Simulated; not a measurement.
# Pd2Lu2, r2SCAN: a self-consistent calculation at fixed positions

Program: an electronic-structure code (development build), plane waves with its own PAW datasets. The cell is disordered. It was generated, and needn't be a real material.

## Input

Lengths are in Å, energies in eV and positions fractional. Keys for the starting density, mixing and convergence are left out.

```yaml
crystal:
  lattice:
    - [4.688177, 0.36786, 0.332213]
    - [0.482847, 4.304693, -1.020409]
    - [0.263561, -0.135481, 4.439921]
  atoms:
    - { symbol: Pd, position: [0.093053, 0.308747, 0.96504] }
    - { symbol: Pd, position: [0.768505, 0.418295, 0.576136] }
    - { symbol: Lu, position: [0.230207, 0.731532, 0.484787] }
    - { symbol: Lu, position: [0.631384, 0.995622, 0.056201] }
kpoints:
  mp_grid: { grid: [4, 4, 4], shift: [0.5, 0.5, 0.0] }
magnetization:
  spin_polarized: false
scf:
  occupations: { method: fermi_dirac }
  lower_state_search: "off"
hamiltonian:
  pseudopotentials: { kind: paw }
  xc: r2scan
basis:
  ecutwfc: 500
```

## Result

- Free energy: -43461.0909 eV per cell, -10865.2727 eV per atom (its zero depends on the PAW datasets)
- Energy extrapolated to zero smearing: -43461.0464 eV per cell
- Valence electrons: 86
- k-points at the start of the run: 32
- Spin: not polarised

Electrons near each atom are the smooth valence density's integral over a sphere (radii in Å: Pd 1.40, Lu 1.40). The spheres may overlap, only waves up to 11 Å⁻¹ are summed, and the values aren't ionic charges.

| Atom | Electrons |
|---|---|
| Pd 1 | 17.44 |
| Pd 2 | 17.44 |
| Lu 3 | 22.89 |
| Lu 4 | 22.89 |

Long-wave Fourier components of the smooth valence density, as its integral over the cell times exp(-iG·r), in electrons:

| h k l | d, Å | Re | Im |
|---|---|---|---|
| 1 0 0 | 4.574 | 2.59 | 1.21 |
| 0 0 1 | 4.238 | 0.12 | 0.90 |
| 0 1 0 | 4.213 | 0.07 | 0.07 |
| 0 1 -1 | 3.519 | 17.7 | -11.7 |
| 1 1 0 | 3.480 | -0.51 | -1.80 |
| 1 0 1 | 3.426 | -6.21 | 19.6 |
| 1 0 -1 | 2.866 | -3.60 | 5.73 |
| 1 1 -1 | 2.825 | -49.9 | 7.53 |
| 1 -1 0 | 2.821 | -31.4 | 14.1 |
| 1 -1 1 | 2.755 | 20.0 | 32.5 |
| 0 1 1 | 2.642 | 27.2 | -30.5 |
| 1 1 1 | 2.571 | -26.9 | 11.6 |
| 2 0 0 | 2.287 | -20.2 | -23.9 |
| 2 1 0 | 2.212 | 3.88 | -24.6 |

This state isn't known to be the ground state.
